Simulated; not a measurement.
# Se4Cu2Al2F6CdPd, PBE: a self-consistent calculation at fixed positions

Program: an electronic-structure code (development build), plane waves with its own PAW datasets. The cell is a stack of two films. It was generated, and needn't be a real material.

## Input

Lengths are in Å, energies in eV and positions fractional. Keys for the starting density, mixing and convergence are left out.

```yaml
crystal:
  lattice:
    - [5.306316, 0.109371, -0.038226]
    - [-0.114915, -5.702221, -0.055145]
    - [-0.071703, 0.098447, 10.257391]
  atoms:
    - { symbol: Se, position: [0.256369, 0.555843, 0.357549] }
    - { symbol: Se, position: [0.259151, 0.04447, 0.076893] }
    - { symbol: Se, position: [0.76258, 0.039663, 0.360228] }
    - { symbol: Se, position: [0.742445, 0.542778, 0.070112] }
    - { symbol: Cu, position: [0.498008, 0.305261, 0.495373] }
    - { symbol: Cu, position: [0.000562, 0.306608, 0.217467] }
    - { symbol: Al, position: [0.000772, 0.819506, 0.493995] }
    - { symbol: Al, position: [0.510219, 0.807586, 0.214981] }
    - { symbol: F, position: [0.61516, 0.429873, 0.793002] }
    - { symbol: F, position: [0.110613, 0.29539, 0.917203] }
    - { symbol: F, position: [0.11559, 0.566564, 0.683434] }
    - { symbol: F, position: [0.957656, 0.795088, 0.923183] }
    - { symbol: F, position: [0.457826, 0.921458, 0.806841] }
    - { symbol: F, position: [0.949815, 0.053302, 0.685105] }
    - { symbol: Cd, position: [0.765381, 0.106837, 0.860515] }
    - { symbol: Pd, position: [0.283514, 0.610819, 0.855031] }
kpoints:
  mp_grid: { grid: [4, 3, 2], shift: [0.5, 0.0, 0.0] }
magnetization:
  spin_polarized: false
scf:
  occupations: { method: fermi_dirac }
  lower_state_search: "off"
hamiltonian:
  pseudopotentials: { kind: paw }
  xc: pbe
basis:
  ecutwfc: 420
```

## Result

- Free energy: -56274.8741 eV per cell, -3517.1796 eV per atom (its zero depends on the PAW datasets)
- Energy extrapolated to zero smearing: -56274.7494 eV per cell
- Valence electrons: 188
- k-points at the start of the run: 12
- Spin: not polarised

Electrons near each atom are the smooth valence density's integral over a sphere (radii in Å: Se 1.40, Cu 1.40, Al 1.40, F 0.96, Cd 1.40, Pd 1.40). The spheres may overlap, only waves up to 11 Å⁻¹ are summed, and the values aren't ionic charges.

| Atom | Electrons |
|---|---|
| Se 1 | 15.13 |
| Se 2 | 14.89 |
| Se 3 | 15.24 |
| Se 4 | 14.83 |
| Cu 5 | 18.10 |
| Cu 6 | 18.50 |
| Al 7 | 1.79 |
| Al 8 | 2.26 |
| F 9 | 6.64 |
| F 10 | 6.67 |
| F 11 | 6.64 |
| F 12 | 6.65 |
| F 13 | 6.71 |
| F 14 | 6.65 |
| Cd 15 | 18.92 |
| Pd 16 | 17.11 |

Long-wave Fourier components of the smooth valence density, as its integral over the cell times exp(-iG·r), in electrons:

| h k l | d, Å | Re | Im |
|---|---|---|---|
| 0 0 1 | 10.255 | 25.1 | 1.91 |
| 0 1 0 | 5.698 | -8.47 | -28.4 |
| 1 0 0 | 5.303 | 8.66 | -0.23 |
| 0 0 2 | 5.128 | -7.05 | 38.9 |
| 0 1 -1 | 5.023 | 18.9 | 4.66 |
| 0 1 1 | 4.939 | -8.44 | 15.9 |
| 1 0 -1 | 4.739 | 19.2 | 12.2 |
| 1 0 1 | 4.682 | 16.6 | -9.18 |
| 1 -1 0 | 3.963 | -12.8 | 27.3 |
| 0 1 -2 | 3.849 | 5.22 | -5.79 |
| 1 1 0 | 3.805 | 22.7 | 20.9 |
| 0 1 2 | 3.775 | -4.97 | 2.23 |
| 1 0 -2 | 3.714 | -18.6 | 11.0 |
| 1 -1 1 | 3.700 | -0.34 | -10.7 |

This state isn't known to be the ground state.
